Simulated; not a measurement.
# Tl2Pr2, PBE: a self-consistent calculation at fixed positions

Program: an electronic-structure code (development build), plane waves with its own PAW datasets. The cell is a crystal's, with a point defect. It was generated, and needn't be a real material.

## Input

Lengths are in Å, energies in eV and positions fractional. Keys for the starting density, mixing and convergence are left out.

```yaml
crystal:
  lattice:
    - [3.794093, 0.032192, -3.830999]
    - [-0.007052, 3.742094, -0.039244]
    - [3.762283, -0.046297, 3.799189]
  atoms:
    - { symbol: Tl, position: [0.97434, 0.515465, 0.50094] }
    - { symbol: Pr, position: [0.479062, 0.507534, 0.023169] }
    - { symbol: Pr, position: [0.987452, 0.039072, 0.010671] }
    - { symbol: Tl, position: [0.510332, 0.008177, 0.498172] }
kpoints:
  mp_grid: { grid: [4, 5, 4], shift: [0.5, 0.0, 0.0] }
magnetization:
  spin_polarized: false
scf:
  occupations: { method: fermi_dirac }
  lower_state_search: "off"
hamiltonian:
  pseudopotentials: { kind: paw }
  xc: pbe
basis:
  ecutwfc: 420
```

## Result

- Free energy: -36756.8948 eV per cell, -9189.2237 eV per atom (its zero depends on the PAW datasets)
- Energy extrapolated to zero smearing: -36756.4994 eV per cell
- Valence electrons: 52
- k-points at the start of the run: 40
- Spin: not polarised

Electrons near each atom are the smooth valence density's integral over a sphere (radii in Å: Tl 1.40, Pr 1.40). The spheres may overlap, only waves up to 11 Å⁻¹ are summed, and the values aren't ionic charges.

| Atom | Electrons |
|---|---|
| Tl 1 | 11.39 |
| Pr 2 | 10.57 |
| Pr 3 | 10.57 |
| Tl 4 | 11.39 |

Long-wave Fourier components of the smooth valence density, as its integral over the cell times exp(-iG·r), in electrons:

| h k l | d, Å | Re | Im |
|---|---|---|---|
| 1 0 0 | 5.391 | -0.06 | 1.85 |
| 0 0 1 | 5.346 | -1.62 | -2.13 |
| 1 0 -1 | 3.814 | 0.30 | -3.03 |
| 1 0 1 | 3.778 | 0.09 | -1.57 |
| 0 1 0 | 3.741 | -0.19 | -1.06 |
| 1 1 0 | 3.091 | -2.85 | -0.11 |
| 0 1 -1 | 3.091 | -0.08 | -1.82 |
| 1 -1 0 | 3.057 | -2.99 | 1.11 |
| 0 1 1 | 3.041 | -0.21 | -1.13 |
| 1 1 -1 | 2.699 | 21.4 | 0.26 |
| 2 0 0 | 2.696 | 21.0 | 3.09 |
| 0 0 2 | 2.673 | 21.1 | -1.94 |
| 1 -1 1 | 2.664 | 20.8 | 2.81 |
| 1 1 1 | 2.653 | 20.9 | -1.61 |

This state isn't known to be the ground state.
